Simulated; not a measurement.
# B8Os6Sc2, r2SCAN: a self-consistent calculation at fixed positions

Program: an electronic-structure code (development build), plane waves with its own PAW datasets. The cell is a slab in vacuum. It was generated, and needn't be a real material.

## Input

Lengths are in Å, energies in eV and positions fractional. Keys for the starting density, mixing and convergence are left out.

```yaml
crystal:
  lattice:
    - [7.46832, 0.0, 0.0]
    - [0.222195, 10.118535, 0.0]
    - [0.0, 0.0, 10.136509]
  atoms:
    - { symbol: B, position: [0.88009, 0.741762, 0.148785] }
    - { symbol: B, position: [0.488729, 0.255632, 0.169643] }
    - { symbol: Os, position: [0.688116, 0.370796, 0.08553] }
    - { symbol: Os, position: [0.430835, 0.889002, 0.039403] }
    - { symbol: Os, position: [0.42605, 0.606577, 0.03086] }
    - { symbol: Os, position: [0.696143, 0.09364, 0.076829] }
    - { symbol: B, position: [0.462773, 0.735312, 0.186761] }
    - { symbol: B, position: [0.896656, 0.247667, 0.144299] }
    - { symbol: Sc, position: [0.057355, 0.015442, 0.067383] }
    - { symbol: Sc, position: [0.075828, 0.490517, 0.05721] }
    - { symbol: B, position: [0.752479, 0.889005, 0.047378] }
    - { symbol: B, position: [0.37469, 0.384621, 0.064351] }
    - { symbol: B, position: [0.366983, 0.120525, 0.062835] }
    - { symbol: B, position: [0.759052, 0.620587, 0.062217] }
    - { symbol: Os, position: [0.164242, 0.746618, 0.16886] }
    - { symbol: Os, position: [0.203373, 0.241148, 0.169848] }
kpoints:
  mp_grid: { grid: [3, 2, 1], shift: [0.5, 0.5, 0.0] }
magnetization:
  spin_polarized: false
scf:
  occupations: { method: fermi_dirac }
  lower_state_search: "off"
hamiltonian:
  pseudopotentials: { kind: paw }
  xc: r2scan
basis:
  ecutwfc: 500
```

## Result

- Free energy: -73895.8941 eV per cell, -4618.4934 eV per atom (its zero depends on the PAW datasets)
- Energy extrapolated to zero smearing: -73895.6813 eV per cell
- Valence electrons: 142
- k-points at the start of the run: 3
- Spin: not polarised

Electrons near each atom are the smooth valence density's integral over a sphere (radii in Å: B 1.15, Os 1.40, Sc 1.40). The spheres may overlap, only waves up to 11 Å⁻¹ are summed, and the values aren't ionic charges.

| Atom | Electrons |
|---|---|
| B 1 | 2.70 |
| B 2 | 2.94 |
| Os 3 | 14.78 |
| Os 4 | 14.61 |
| Os 5 | 14.69 |
| Os 6 | 14.70 |
| B 7 | 2.68 |
| B 8 | 2.74 |
| Sc 9 | 9.39 |
| Sc 10 | 9.34 |
| B 11 | 2.52 |
| B 12 | 2.71 |
| B 13 | 2.74 |
| B 14 | 2.42 |
| Os 15 | 14.71 |
| Os 16 | 15.05 |

Long-wave Fourier components of the smooth valence density, as its integral over the cell times exp(-iG·r), in electrons:

| h k l | d, Å | Re | Im |
|---|---|---|---|
| 0 0 1 | 10.136 | 106 | -69.4 |
| 0 1 0 | 10.118 | 2.06 | -1.93 |
| 1 0 0 | 7.466 | -11.9 | -15.4 |
| 0 1 1 | 7.161 | -4.04 | -1.40 |
| 0 1 -1 | 7.161 | 7.35 | 1.44 |
| 1 1 0 | 6.072 | 17.5 | -2.11 |
| 1 0 1 | 6.012 | -27.2 | -8.68 |
| 1 0 -1 | 6.012 | -1.95 | -2.09 |
| 1 -1 0 | 5.946 | -16.1 | 8.19 |
| 1 1 1 | 5.209 | 17.4 | -10.3 |
| 1 1 -1 | 5.209 | 12.5 | 3.18 |
| 1 -1 1 | 5.129 | -16.9 | 15.7 |
| 1 -1 -1 | 5.129 | -12.0 | 4.28 |
| 0 0 2 | 5.068 | 38.1 | -81.4 |

This state isn't known to be the ground state.
